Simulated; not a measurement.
# Re4Co4B4, r2SCAN: a self-consistent calculation at fixed positions

Program: an electronic-structure code (development build), plane waves with its own PAW datasets. The cell is strained, with displaced atoms. It was generated, and needn't be a real material.

## Input

Lengths are in Å, energies in eV and positions fractional. Keys for the starting density, mixing and convergence are left out.

```yaml
crystal:
  lattice:
    - [5.777577, 0.109259, -0.166273]
    - [0.062309, 3.297088, 0.015905]
    - [-0.192945, 0.032363, 6.613177]
  atoms:
    - { symbol: Re, position: [0.008176, 0.255725, 0.15205] }
    - { symbol: Re, position: [0.471243, 0.780679, 0.687407] }
    - { symbol: Re, position: [0.49286, 0.166394, 0.344024] }
    - { symbol: Re, position: [0.957629, 0.823801, 0.820124] }
    - { symbol: Co, position: [0.164772, 0.232801, 0.543942] }
    - { symbol: Co, position: [0.379422, 0.774076, 0.054071] }
    - { symbol: Co, position: [0.657015, 0.217941, 0.95756] }
    - { symbol: Co, position: [0.850176, 0.730225, 0.457565] }
    - { symbol: B, position: [0.764899, 0.226489, 0.608993] }
    - { symbol: B, position: [0.711115, 0.742157, 0.143965] }
    - { symbol: B, position: [0.262878, 0.315673, 0.869202] }
    - { symbol: B, position: [0.188148, 0.74238, 0.373326] }
kpoints:
  mp_grid: { grid: [3, 6, 3], shift: [0.0, 0.5, 0.5] }
magnetization:
  spin_polarized: false
scf:
  occupations: { method: fermi_dirac }
  lower_state_search: "off"
hamiltonian:
  pseudopotentials: { kind: paw }
  xc: r2scan
basis:
  ecutwfc: 500
```

## Result

- Free energy: -64675.3205 eV per cell, -5389.6100 eV per atom (its zero depends on the PAW datasets)
- Energy extrapolated to zero smearing: -64675.1767 eV per cell
- Valence electrons: 140
- k-points at the start of the run: 27
- Spin: not polarised

Electrons near each atom are the smooth valence density's integral over a sphere (radii in Å: Re 1.40, Co 1.39, B 1.15). The spheres may overlap, only waves up to 11 Å⁻¹ are summed, and the values aren't ionic charges.

| Atom | Electrons |
|---|---|
| Re 1 | 13.81 |
| Re 2 | 13.88 |
| Re 3 | 13.88 |
| Re 4 | 13.90 |
| Co 5 | 17.76 |
| Co 6 | 17.64 |
| Co 7 | 17.79 |
| Co 8 | 17.70 |
| B 9 | 3.19 |
| B 10 | 3.18 |
| B 11 | 2.99 |
| B 12 | 3.12 |

Long-wave Fourier components of the smooth valence density, as its integral over the cell times exp(-iG·r), in electrons:

| h k l | d, Å | Re | Im |
|---|---|---|---|
| 0 0 1 | 6.605 | 0.07 | 1.06 |
| 1 0 0 | 5.767 | -2.65 | 1.45 |
| 1 0 -1 | 4.475 | -11.8 | 3.81 |
| 1 0 1 | 4.224 | -14.4 | 5.27 |
| 0 0 2 | 3.302 | 25.8 | -1.36 |
| 0 1 0 | 3.295 | 14.0 | 0.37 |
| 0 1 1 | 2.962 | -6.10 | 1.46 |
| 1 0 -2 | 2.941 | 19.0 | 2.12 |
| 0 1 -1 | 2.935 | 10.7 | -3.06 |
| 1 1 0 | 2.909 | -8.45 | -3.38 |
| 2 0 0 | 2.884 | 11.3 | 7.56 |
| 1 -1 0 | 2.815 | -2.07 | 2.55 |
| 1 0 2 | 2.796 | -18.9 | 1.67 |
| 2 0 -1 | 2.701 | -0.18 | 1.93 |

This state isn't known to be the ground state.
